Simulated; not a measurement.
# Al2O2Be2, r2SCAN: a self-consistent calculation at fixed positions

Program: an electronic-structure code (development build), plane waves with its own PAW datasets. The cell is a known structure type with other elements put in, at an estimated volume, with no exact symmetry. It was generated, and needn't be a real material.

## Input

Lengths are in Å, energies in eV and positions fractional. Keys for the starting density, mixing and convergence are left out.

```yaml
crystal:
  lattice:
    - [3.17361911, 0.02127752, 0.01578171]
    - [0.02121871, 3.15799964, 0.0243712]
    - [0.0334393, 0.0517793, 6.85638591]
  atoms:
    - { symbol: Al, position: [0.055139, 0.53743, 0.078808] }
    - { symbol: Al, position: [0.473831, 0.039469, 0.907358] }
    - { symbol: O, position: [0.026243, 0.954665, 0.898278] }
    - { symbol: O, position: [0.507382, 0.484382, 0.057992] }
    - { symbol: Be, position: [0.916791, 0.964895, 0.300034] }
    - { symbol: Be, position: [0.516798, 0.47265, 0.693415] }
kpoints:
  mp_grid: { grid: [6, 6, 3], shift: [0.0, 0.0, 0.0] }
magnetization:
  spin_polarized: false
scf:
  occupations: { method: fermi_dirac, width: 0.0144 }
  lower_state_search: "off"
hamiltonian:
  pseudopotentials: { kind: paw }
  xc: r2scan
basis:
  ecutwfc: 500
```

## Result

- Free energy: -2395.4807 eV per cell, -399.2468 eV per atom (its zero depends on the PAW datasets)
- Energy extrapolated to zero smearing: -2395.4792 eV per cell
- Valence electrons: 22
- k-points at the start of the run: 56
- Spin: not polarised

Electrons near each atom are the smooth valence density's integral over a sphere (radii in Å: Al 1.40, O 0.95, Be 1.31). The spheres may overlap, only waves up to 11 Å⁻¹ are summed, and the values aren't ionic charges.

| Atom | Electrons |
|---|---|
| Al 1 | 5.84 |
| Al 2 | 6.07 |
| O 3 | 6.17 |
| O 4 | 6.22 |
| Be 5 | 1.65 |
| Be 6 | 1.71 |

Long-wave Fourier components of the smooth valence density, as its integral over the cell times exp(-iG·r), in electrons:

| h k l | d, Å | Re | Im |
|---|---|---|---|
| 0 0 1 | 6.856 | 12.5 | 1.48 |
| 0 0 2 | 3.428 | 4.28 | 1.40 |
| 1 0 0 | 3.173 | -0.13 | -0.65 |
| 0 1 0 | 3.158 | -0.14 | 0.83 |
| 1 0 1 | 2.890 | 0.05 | 1.84 |
| 0 1 1 | 2.885 | -1.18 | 4.47 |
| 1 0 -1 | 2.869 | -1.15 | -3.35 |
| 0 1 -1 | 2.852 | -0.17 | -3.24 |
| 0 1 2 | 2.340 | -2.96 | 6.07 |
| 1 0 2 | 2.340 | -1.01 | 5.68 |
| 1 0 -2 | 2.317 | -2.43 | -5.96 |
| 0 1 -2 | 2.305 | -0.62 | -5.73 |
| 0 0 3 | 2.285 | 0.40 | 0.21 |
| 1 1 0 | 2.253 | 7.54 | 0.85 |

This state isn't known to be the ground state.
